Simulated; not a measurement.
# F10Bi6, r2SCAN: a self-consistent calculation at fixed positions

Program: an electronic-structure code (development build), plane waves with its own PAW datasets. The cell is a known structure type with other elements put in, then strained and with its atoms displaced. It was generated, and needn't be a real material.

## Input

Lengths are in Å, energies in eV and positions fractional. Keys for the starting density, mixing and convergence are left out.

```yaml
crystal:
  lattice:
    - [7.802294, -0.011931, 0.09377]
    - [-3.91148, 6.729023, -0.203894]
    - [0.06853, -0.132497, 5.721108]
  atoms:
    - { symbol: F, position: [0.24851, 0.009709, 0.282194] }
    - { symbol: F, position: [0.239231, 0.288024, 0.727843] }
    - { symbol: F, position: [0.02364, 0.263511, 0.267377] }
    - { symbol: F, position: [0.771629, 0.021842, 0.759677] }
    - { symbol: F, position: [0.744652, 0.778523, 0.212962] }
    - { symbol: F, position: [0.010438, 0.782406, 0.732495] }
    - { symbol: Bi, position: [0.595739, 0.008335, 0.240228] }
    - { symbol: Bi, position: [0.609689, 0.591712, 0.712742] }
    - { symbol: Bi, position: [0.991029, 0.617717, 0.225684] }
    - { symbol: Bi, position: [0.390655, 0.995859, 0.763432] }
    - { symbol: Bi, position: [0.394733, 0.388317, 0.257315] }
    - { symbol: Bi, position: [0.981224, 0.389878, 0.773837] }
    - { symbol: F, position: [0.339382, 0.659073, 0.99457] }
    - { symbol: F, position: [0.654955, 0.318281, 0.508125] }
    - { symbol: F, position: [0.659495, 0.296766, 0.966591] }
    - { symbol: F, position: [0.328627, 0.676235, 0.533329] }
kpoints:
  mp_grid: { grid: [3, 3, 3], shift: [0.5, 0.5, 0.5] }
magnetization:
  spin_polarized: false
scf:
  occupations: { method: fermi_dirac }
  lower_state_search: "off"
hamiltonian:
  pseudopotentials: { kind: paw }
  xc: r2scan
basis:
  ecutwfc: 500
```

## Result

- Free energy: -82560.1764 eV per cell, -5160.0110 eV per atom (its zero depends on the PAW datasets)
- Energy extrapolated to zero smearing: -82560.0813 eV per cell
- Valence electrons: 160
- k-points at the start of the run: 14
- Spin: not polarised

Electrons near each atom are the smooth valence density's integral over a sphere (radii in Å: F 0.96, Bi 1.40). The spheres may overlap, only waves up to 11 Å⁻¹ are summed, and the values aren't ionic charges.

| Atom | Electrons |
|---|---|
| F 1 | 6.64 |
| F 2 | 6.64 |
| F 3 | 6.63 |
| F 4 | 6.64 |
| F 5 | 6.63 |
| F 6 | 6.64 |
| Bi 7 | 12.45 |
| Bi 8 | 12.46 |
| Bi 9 | 12.50 |
| Bi 10 | 12.47 |
| Bi 11 | 12.46 |
| Bi 12 | 12.45 |
| F 13 | 6.66 |
| F 14 | 6.69 |
| F 15 | 6.70 |
| F 16 | 6.66 |

Long-wave Fourier components of the smooth valence density, as its integral over the cell times exp(-iG·r), in electrons:

| h k l | d, Å | Re | Im |
|---|---|---|---|
| 1 -1 0 | 6.753 | -14.7 | -0.98 |
| 1 0 0 | 6.739 | -14.3 | -0.29 |
| 0 1 0 | 6.718 | -11.6 | -3.29 |
| 0 0 1 | 5.715 | 0.23 | 3.21 |
| 1 -1 1 | 4.460 | -7.23 | -0.17 |
| 0 1 -1 | 4.456 | 0.35 | 3.77 |
| 1 0 -1 | 4.365 | 4.13 | 2.28 |
| 1 0 1 | 4.353 | 0.96 | 3.72 |
| 1 -1 -1 | 4.271 | -5.05 | 5.78 |
| 0 1 1 | 4.256 | 2.05 | -1.71 |
| 2 -1 0 | 3.900 | -9.27 | -1.18 |
| 1 -2 0 | 3.888 | -18.2 | -4.03 |
| 1 1 0 | 3.880 | -11.0 | 3.09 |
| 2 -2 0 | 3.376 | 5.16 | 3.85 |

This state isn't known to be the ground state.
